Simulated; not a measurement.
# LuAuGa3, PBE: a self-consistent calculation at fixed positions

Program: an electronic-structure code (development build), plane waves with its own PAW datasets. The cell is a known structure type with other elements put in, then strained and with its atoms displaced. It was generated, and needn't be a real material.

## Input

Lengths are in Å, energies in eV and positions fractional. Keys for the starting density, mixing and convergence are left out.

```yaml
crystal:
  lattice:
    - [0.044368, 4.196591, 0.005456]
    - [4.120774, 0.044368, -0.00528]
    - [2.08915, 2.113681, -5.196803]
  atoms:
    - { symbol: Lu, position: [0.139909, 0.163739, 0.711705] }
    - { symbol: Au, position: [0.525502, 0.513783, 0.969554] }
    - { symbol: Ga, position: [0.912189, 0.382599, 0.208634] }
    - { symbol: Ga, position: [0.417602, 0.905382, 0.197538] }
    - { symbol: Ga, position: [0.718401, 0.750466, 0.510857] }
kpoints:
  mp_grid: { grid: [5, 5, 4], shift: [0.0, 0.5, 0.0] }
magnetization:
  spin_polarized: false
scf:
  occupations: { method: fermi_dirac }
  lower_state_search: "off"
hamiltonian:
  pseudopotentials: { kind: paw }
  xc: pbe
basis:
  ecutwfc: 420
```

## Result

- Free energy: -39232.3627 eV per cell, -7846.4725 eV per atom (its zero depends on the PAW datasets)
- Energy extrapolated to zero smearing: -39232.3419 eV per cell
- Valence electrons: 83
- k-points at the start of the run: 51
- Spin: not polarised

Electrons near each atom are the smooth valence density's integral over a sphere (radii in Å: Lu 1.40, Au 1.40, Ga 1.40). The spheres may overlap, only waves up to 11 Å⁻¹ are summed, and the values aren't ionic charges.

| Atom | Electrons |
|---|---|
| Lu 1 | 22.76 |
| Au 2 | 18.34 |
| Ga 3 | 12.38 |
| Ga 4 | 12.44 |
| Ga 5 | 12.41 |

Long-wave Fourier components of the smooth valence density, as its integral over the cell times exp(-iG·r), in electrons:

| h k l | d, Å | Re | Im |
|---|---|---|---|
| 0 0 1 | 5.197 | 5.83 | 3.13 |
| 1 0 0 | 3.894 | -3.69 | -2.34 |
| 1 0 1 | 3.887 | -1.37 | 4.72 |
| 0 1 1 | 3.833 | -1.32 | 1.33 |
| 0 1 0 | 3.827 | -3.00 | -6.27 |
| 1 1 1 | 2.972 | 19.4 | 0.23 |
| 1 -1 0 | 2.909 | 18.9 | 5.82 |
| 1 0 -1 | 2.675 | -22.8 | -11.8 |
| 1 0 2 | 2.668 | -26.2 | 12.7 |
| 0 1 2 | 2.655 | -22.3 | 13.7 |
| 0 1 -1 | 2.648 | -22.8 | -9.67 |
| 0 0 2 | 2.598 | -10.0 | -13.8 |
| 1 1 0 | 2.580 | -9.53 | -34.1 |
| 1 1 2 | 2.580 | -4.19 | 32.4 |

This state isn't known to be the ground state.
